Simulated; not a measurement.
# IrCd2Na3F6, a composed functional: a self-consistent calculation at fixed positions

Program: an electronic-structure code (development build), plane waves with its own PAW datasets. The cell is a known structure type with other elements put in, then strained and with its atoms displaced. It was generated, and needn't be a real material.

## Input

Lengths are in Å, energies in eV and positions fractional. Keys for the starting density, mixing and convergence are left out.

```yaml
crystal:
  lattice:
    - [2.882952, 5.037174, -0.011456]
    - [2.903781, -5.049231, -0.017222]
    - [2.010582, -0.007285, -5.466758]
  atoms:
    - { symbol: Ir, position: [0.004883, 0.012121, 0.005904] }
    - { symbol: Cd, position: [0.682918, 0.33443, 0.996669] }
    - { symbol: Cd, position: [0.331821, 0.676957, 0.002691] }
    - { symbol: Na, position: [0.496033, 0.494746, 0.500177] }
    - { symbol: Na, position: [0.832937, 0.163728, 0.503424] }
    - { symbol: Na, position: [0.171978, 0.825211, 0.506852] }
    - { symbol: F, position: [0.632817, 0.917102, 0.226026] }
    - { symbol: F, position: [0.077342, 0.358215, 0.791055] }
    - { symbol: F, position: [0.360904, 0.074752, 0.778154] }
    - { symbol: F, position: [0.929571, 0.63293, 0.225316] }
    - { symbol: F, position: [0.787132, 0.783679, 0.787428] }
    - { symbol: F, position: [0.217269, 0.233431, 0.203596] }
kpoints:
  mp_grid: { grid: [4, 4, 4], shift: [0.0, 0.0, 0.5] }
magnetization:
  spin_polarized: false
scf:
  occupations: { method: fermi_dirac, width: 0.0195 }
  lower_state_search: "off"
hamiltonian:
  pseudopotentials: { kind: paw }
  xc: { exchange: r2scan, correlation: pbe }
basis:
  ecutwfc: 500
```

## Result

- Free energy: -37806.8672 eV per cell, -3150.5723 eV per atom (its zero depends on the PAW datasets)
- Energy extrapolated to zero smearing: -37806.8647 eV per cell
- Valence electrons: 126
- k-points at the start of the run: 32
- Spin: not polarised

Electrons near each atom are the smooth valence density's integral over a sphere (radii in Å: Ir 1.40, Cd 1.40, Na 1.40, F 0.96). The spheres may overlap, only waves up to 11 Å⁻¹ are summed, and the values aren't ionic charges.

| Atom | Electrons |
|---|---|
| Ir 1 | 16.25 |
| Cd 2 | 18.73 |
| Cd 3 | 18.73 |
| Na 4 | 8.35 |
| Na 5 | 8.33 |
| Na 6 | 8.32 |
| F 7 | 6.78 |
| F 8 | 6.81 |
| F 9 | 6.77 |
| F 10 | 6.76 |
| F 11 | 6.76 |
| F 12 | 6.80 |

Long-wave Fourier components of the smooth valence density, as its integral over the cell times exp(-iG·r), in electrons:

| h k l | d, Å | Re | Im |
|---|---|---|---|
| 0 0 1 | 5.457 | 33.5 | 0.01 |
| 1 -1 0 | 5.043 | 0.68 | 1.82 |
| 0 1 0 | 4.782 | 2.23 | -0.47 |
| 1 0 0 | 4.768 | 3.84 | -0.42 |
| 0 1 1 | 4.319 | 1.85 | -0.52 |
| 1 0 1 | 4.305 | 2.66 | -0.36 |
| 1 -1 -1 | 3.706 | -4.64 | 1.05 |
| 1 -1 1 | 3.702 | -1.64 | 0.92 |
| 0 1 -1 | 3.147 | -5.29 | -1.94 |
| 1 0 -1 | 3.144 | -2.84 | -0.14 |
| 1 -2 0 | 2.862 | 13.6 | 3.67 |
| 1 1 1 | 2.858 | 13.6 | -3.42 |
| 2 -1 0 | 2.853 | 14.7 | -0.75 |
| 0 1 2 | 2.766 | -6.49 | -2.15 |

This state isn't known to be the ground state.
